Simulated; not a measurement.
# Mo2B6, a composed functional: a self-consistent calculation at fixed positions

Program: an electronic-structure code (development build), plane waves with its own PAW datasets. The cell is a known structure type with other elements put in, then strained and with its atoms displaced. It was generated, and needn't be a real material.

## Input

Lengths are in Å, energies in eV and positions fractional. Keys for the starting density, mixing and convergence are left out.

```yaml
crystal:
  lattice:
    - [4.604496, 0.005553, -0.002]
    - [-2.297439, 3.922707, 0.012777]
    - [-0.001605, 0.010913, 3.704621]
  atoms:
    - { symbol: Mo, position: [0.335427, 0.684445, 0.282638] }
    - { symbol: Mo, position: [0.690819, 0.354725, 0.791234] }
    - { symbol: B, position: [0.803435, 0.66754, 0.240343] }
    - { symbol: B, position: [0.150366, 0.836185, 0.766217] }
    - { symbol: B, position: [0.358451, 0.187705, 0.207398] }
    - { symbol: B, position: [0.158994, 0.342747, 0.749467] }
    - { symbol: B, position: [0.839044, 0.142662, 0.255406] }
    - { symbol: B, position: [0.671238, 0.803088, 0.718737] }
kpoints:
  mp_grid: { grid: [3, 3, 3], shift: [0, 0, 0] }
magnetization:
  spin_polarized: false
scf:
  occupations: { method: fermi_dirac }
hamiltonian:
  pseudopotentials: { kind: paw }
  xc: { preset: r2scan0, exx: 0.1 }
basis:
  ecutwfc: 500
```

## Result

The hybrid ran on the mesh above. Its free energy and density were then corrected to a 5×5×5 mesh, by adding the change that an r2SCAN run showed between the two meshes.

- Free energy: -10867.0050 eV per cell, -1358.3756 eV per atom (its zero depends on the PAW datasets)
- Valence electrons: 46
- k-points at the start of the run: 14
- Spin: not polarised

Electrons near each atom are the smooth valence density's integral over a sphere (radii in Å: Mo 1.40, B 1.15). The spheres may overlap, only waves up to 11 Å⁻¹ are summed, and the values aren't ionic charges.

| Atom | Electrons |
|---|---|
| Mo 1 | 13.56 |
| Mo 2 | 13.72 |
| B 3 | 3.11 |
| B 4 | 2.97 |
| B 5 | 3.04 |
| B 6 | 2.96 |
| B 7 | 2.93 |
| B 8 | 3.09 |

Long-wave Fourier components of the smooth valence density, as the integral over the cell of the density times exp(-iG·r), in electrons:

| h k l | d, Å | Re | Im |
|---|---|---|---|
| 1 0 0 | 3.976 | -6.95 | 1.20 |
| 1 -1 0 | 3.968 | -7.98 | -0.39 |
| 0 1 0 | 3.925 | -8.43 | 1.50 |
| 0 0 1 | 3.705 | 0.85 | -0.08 |
| 1 0 1 | 2.713 | -9.96 | 4.06 |
| 1 -1 -1 | 2.713 | -9.81 | -3.79 |
| 1 0 -1 | 2.707 | 10.1 | 0.93 |
| 1 -1 1 | 2.703 | 9.57 | -3.02 |
| 0 1 1 | 2.702 | 8.99 | -4.79 |
| 0 1 -1 | 2.686 | -9.93 | -1.40 |
| 2 -1 0 | 2.302 | 9.51 | 0.31 |
| 1 1 0 | 2.277 | 9.21 | -2.20 |
| 1 -2 0 | 2.273 | 9.25 | 1.42 |
| 2 0 0 | 1.988 | -6.42 | 0.73 |

This state isn't known to be the ground state.
